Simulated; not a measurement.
# NiSiFe2, a composed functional: a self-consistent calculation at fixed positions

Program: an electronic-structure code (development build), plane waves with its own PAW datasets. The cell is a known structure type with other elements put in, at an estimated volume. It was generated, and needn't be a real material.

## Input

Lengths are in Å, energies in eV and positions fractional. Keys for the starting density, mixing and convergence are left out.

```yaml
crystal:
  lattice:
    - [0.0, 2.872675, 2.872675]
    - [2.872675, 0.0, 2.872675]
    - [2.872675, 2.872675, 0.0]
  atoms:
    - { symbol: Ni, position: [0.5, 0.5, 0.5] }
    - { symbol: Si, position: [0.0, 0.0, 0.0] }
    - { symbol: Fe, position: [0.25, 0.25, 0.25] }
    - { symbol: Fe, position: [0.75, 0.75, 0.75] }
kpoints:
  mp_grid: { grid: [3, 3, 3], shift: [0, 0, 0] }
magnetization:
  spin_polarized: false
scf:
  occupations: { method: fermi_dirac }
hamiltonian:
  pseudopotentials: { kind: paw }
  xc: { exchange: pbesol, correlation: pbesol, exx: { coeff: 0.321 } }
basis:
  ecutwfc: 420
```

## Result

The hybrid ran on the mesh above. Its free energy and density were then corrected to a 5×5×5 mesh, by adding the change that a PBEsol run showed between the two meshes.

- Free energy: -15356.9506 eV per cell, -3839.2377 eV per atom (its zero depends on the PAW datasets)
- Valence electrons: 54
- k-points at the start of the run: 4
- Spin: not polarised

Electrons near each atom are the smooth valence density's integral over a sphere (radii in Å: Ni 1.38, Si 1.40, Fe 1.40). The spheres may overlap, only waves up to 11 Å⁻¹ are summed, and the values aren't ionic charges.

| Atom | Electrons |
|---|---|
| Ni 1 | 17.89 |
| Si 2 | 3.52 |
| Fe 3 | 15.93 |
| Fe 4 | 15.93 |

Long-wave Fourier components of the smooth valence density, as the integral over the cell of the density times exp(-iG·r), in electrons:

| h k l | d, Å | Re | Im |
|---|---|---|---|
| 0 0 1 | 3.317 | -12.9 | 0.00 |
| 0 1 0 | 3.317 | -12.9 | 0.00 |
| 1 0 0 | 3.317 | -12.9 | 0.00 |
| 1 1 1 | 3.317 | -12.9 | 0.00 |
| 0 1 1 | 2.873 | -8.08 | 0.00 |
| 1 0 1 | 2.873 | -8.08 | 0.00 |
| 1 1 0 | 2.873 | -8.08 | 0.00 |
| 0 1 -1 | 2.031 | 27.6 | 0.00 |
| 1 0 -1 | 2.031 | 27.6 | 0.00 |
| 1 1 2 | 2.031 | 27.6 | 0.00 |
| 1 2 1 | 2.031 | 27.6 | 0.00 |
| 1 -1 0 | 2.031 | 27.6 | 0.00 |
| 2 1 1 | 2.031 | 27.6 | 0.00 |
| 0 1 2 | 1.732 | -9.39 | 0.00 |

A later search on this cell and these settings reached a state 22 meV per atom lower, so the state above isn't the ground state. Spin polarisation was switched off, and a magnetic state may lie much lower.
